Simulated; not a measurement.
# Hg3HIn, a composed functional: a self-consistent calculation at fixed positions

Program: an electronic-structure code (development build), plane waves with its own PAW datasets. The cell is a known structure type with other elements put in, at an estimated volume. It was generated, and needn't be a real material.

## Input

Lengths are in Å, energies in eV and positions fractional. Keys for the starting density, mixing and convergence are left out.

```yaml
crystal:
  lattice:
    - [4.747814, 0.0, 0.0]
    - [0.0, 4.747814, 0.0]
    - [0.0, 0.0, 4.747814]
  atoms:
    - { symbol: Hg, position: [0.5, 0.5, 0.0] }
    - { symbol: Hg, position: [0.0, 0.5, 0.5] }
    - { symbol: Hg, position: [0.5, 0.0, 0.5] }
    - { symbol: H, position: [0.5, 0.5, 0.5] }
    - { symbol: In, position: [0.0, 0.0, 0.0] }
kpoints:
  mp_grid: { grid: [4, 4, 4], shift: [0.5, 0.5, 0.5] }
magnetization:
  spin_polarized: false
scf:
  occupations: { method: fermi_dirac }
  lower_state_search: "off"
hamiltonian:
  pseudopotentials: { kind: paw }
  xc: { exchange: r2scan, correlation: pbe }
basis:
  ecutwfc: 500
```

## Result

- Free energy: -47103.8902 eV per cell, -9420.7780 eV per atom (its zero depends on the PAW datasets)
- Energy extrapolated to zero smearing: -47103.8644 eV per cell
- Valence electrons: 74
- k-points at the start of the run: 4
- Spin: not polarised

Electrons near each atom are the smooth valence density's integral over a sphere (radii in Å: Hg 1.40, H 0.66, In 1.40). The spheres may overlap, only waves up to 11 Å⁻¹ are summed, and the values aren't ionic charges.

| Atom | Electrons |
|---|---|
| Hg 1 | 18.53 |
| Hg 2 | 18.53 |
| Hg 3 | 18.53 |
| H 4 | 0.54 |
| In 5 | 11.24 |

Long-wave Fourier components of the smooth valence density, as its integral over the cell times exp(-iG·r), in electrons:

| h k l | d, Å | Re | Im |
|---|---|---|---|
| 0 0 1 | 4.748 | -7.14 | 0.00 |
| 0 1 0 | 4.748 | -7.14 | 0.00 |
| 1 0 0 | 4.748 | -7.14 | 0.00 |
| 0 1 1 | 3.357 | -4.69 | 0.00 |
| 0 1 -1 | 3.357 | -4.69 | 0.00 |
| 1 0 1 | 3.357 | -4.69 | 0.00 |
| 1 0 -1 | 3.357 | -4.69 | 0.00 |
| 1 1 0 | 3.357 | -4.69 | 0.00 |
| 1 -1 0 | 3.357 | -4.69 | 0.00 |
| 1 1 1 | 2.741 | 41.0 | 0.00 |
| 1 1 -1 | 2.741 | 41.0 | 0.00 |
| 1 -1 1 | 2.741 | 41.0 | 0.00 |
| 1 -1 -1 | 2.741 | 41.0 | 0.00 |
| 0 0 2 | 2.374 | 36.2 | 0.00 |

This state isn't known to be the ground state.
